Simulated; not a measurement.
# Cs2Au2, a composed functional: a self-consistent calculation at fixed positions

Program: an electronic-structure code (development build), plane waves with its own PAW datasets. The cell is strained, with displaced atoms. It was generated, and needn't be a real material.

## Input

Lengths are in Å, energies in eV and positions fractional. Keys for the starting density, mixing and convergence are left out.

```yaml
crystal:
  lattice:
    - [4.213578, 0.047211, -4.249088]
    - [0.033914, 4.261081, -0.013297]
    - [4.264625, 0.020617, 4.300136]
  atoms:
    - { symbol: Cs, position: [0.994053, 0.541825, 0.525023] }
    - { symbol: Cs, position: [0.512558, 0.508501, 0.006746] }
    - { symbol: Au, position: [0.006863, 0.982884, 0.021326] }
    - { symbol: Au, position: [0.478638, 0.957998, 0.51046] }
kpoints:
  mp_grid: { grid: [2, 3, 2], shift: [0, 0, 0] }
magnetization:
  spin_polarized: false
scf:
  occupations: { method: fermi_dirac }
hamiltonian:
  pseudopotentials: { kind: paw }
  xc: { exchange: pbe, correlation: pbe, exx: { coeff: 0.312 } }
basis:
  ecutwfc: 420
```

## Result

The hybrid ran on the mesh above. Its free energy and density were then corrected to a 3×4×3 mesh, by adding the change that a PBE run showed between the two meshes.

- Free energy: -37651.1420 eV per cell, -9412.7855 eV per atom (its zero depends on the PAW datasets)
- Valence electrons: 56
- k-points at the start of the run: 8
- Spin: not polarised

Electrons near each atom are the smooth valence density's integral over a sphere (radii in Å: Cs 1.40, Au 1.40). The spheres may overlap, only waves up to 11 Å⁻¹ are summed, and the values aren't ionic charges.

| Atom | Electrons |
|---|---|
| Cs 1 | 6.70 |
| Cs 2 | 6.70 |
| Au 3 | 17.82 |
| Au 4 | 17.82 |

Long-wave Fourier components of the smooth valence density, as its integral over the cell times exp(-iG·r), in electrons:

| h k l | d, Å | Re | Im |
|---|---|---|---|
| 0 0 1 | 6.056 | -0.04 | -0.39 |
| 1 0 0 | 5.983 | 0.15 | -2.22 |
| 1 0 -1 | 4.274 | 19.7 | 3.56 |
| 0 1 0 | 4.261 | 19.5 | 7.08 |
| 1 0 1 | 4.239 | 19.7 | -0.41 |
| 1 1 0 | 3.497 | 1.08 | -3.95 |
| 0 1 1 | 3.496 | -0.06 | -4.19 |
| 0 1 -1 | 3.473 | 0.32 | -1.50 |
| 1 -1 0 | 3.445 | 0.13 | -1.49 |
| 1 1 1 | 3.029 | 29.0 | 1.42 |
| 0 0 2 | 3.028 | 29.2 | -5.92 |
| 1 1 -1 | 3.027 | 28.4 | 7.22 |
| 1 -1 -1 | 3.008 | 29.4 | 0.40 |
| 2 0 0 | 2.992 | 29.0 | 1.87 |

This state isn't known to be the ground state.
